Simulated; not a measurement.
# Cr2S4, a composed functional: a self-consistent calculation at fixed positions

Program: an electronic-structure code (development build), plane waves with its own PAW datasets. The cell is a known structure type with other elements put in, then strained and with its atoms displaced. It was generated, and needn't be a real material.

## Input

Lengths are in Å, energies in eV and positions fractional. Keys for the starting density, mixing and convergence are left out.

```yaml
crystal:
  lattice:
    - [1.551132, 2.695962, -0.008801]
    - [-1.561711, 2.70207, -0.011103]
    - [0.009077, -0.045303, 12.221994]
  atoms:
    - { symbol: Cr, position: [0.317064, 0.319504, 0.248963] }
    - { symbol: Cr, position: [0.658622, 0.625436, 0.736673] }
    - { symbol: S, position: [0.390431, 0.329038, 0.6198] }
    - { symbol: S, position: [0.576283, 0.694904, 0.132405] }
    - { symbol: S, position: [0.252556, 0.351901, 0.874996] }
    - { symbol: S, position: [0.637602, 0.676344, 0.378157] }
kpoints:
  mp_grid: { grid: [7, 7, 2], shift: [0.0, 0.5, 0.0] }
magnetization:
  spin_polarized: false
scf:
  occupations: { method: fermi_dirac }
  lower_state_search: "off"
hamiltonian:
  pseudopotentials: { kind: paw }
  xc: { exchange: { pbe: 0.34, slater: 0.66 }, correlation: lyp }
basis:
  ecutwfc: 420
```

## Result

- Free energy: -10136.8962 eV per cell, -1689.4827 eV per atom (its zero depends on the PAW datasets)
- Energy extrapolated to zero smearing: -10136.8835 eV per cell
- Valence electrons: 52
- k-points at the start of the run: 50
- Spin: not polarised

Electrons near each atom are the smooth valence density's integral over a sphere (radii in Å: Cr 1.40, S 1.32). The spheres may overlap, only waves up to 11 Å⁻¹ are summed, and the values aren't ionic charges.

| Atom | Electrons |
|---|---|
| Cr 1 | 13.87 |
| Cr 2 | 13.81 |
| S 3 | 5.45 |
| S 4 | 5.42 |
| S 5 | 5.17 |
| S 6 | 5.26 |

Long-wave Fourier components of the smooth valence density, as the integral over the cell of the density times exp(-iG·r), in electrons:

| h k l | d, Å | Re | Im |
|---|---|---|---|
| 0 0 1 | 12.222 | -1.44 | -0.28 |
| 0 0 2 | 6.111 | -24.7 | -2.22 |
| 0 0 3 | 4.074 | 1.75 | 0.84 |
| 0 0 4 | 3.055 | 7.91 | 3.72 |
| 0 1 0 | 2.701 | -13.8 | -1.39 |
| 1 1 0 | 2.699 | -10.7 | -2.60 |
| 1 0 0 | 2.692 | -13.2 | -1.50 |
| 0 1 -1 | 2.640 | 9.27 | 2.38 |
| 1 1 -1 | 2.640 | -10.1 | -3.03 |
| 0 1 1 | 2.635 | -8.21 | -3.18 |
| 1 1 1 | 2.631 | 9.43 | 3.29 |
| 1 0 -1 | 2.630 | 12.1 | -1.62 |
| 1 0 1 | 2.628 | -9.67 | -1.57 |
| 1 1 -2 | 2.476 | 7.65 | 2.99 |

This state isn't known to be the ground state. Spin polarisation was switched off, and a magnetic state may lie much lower.
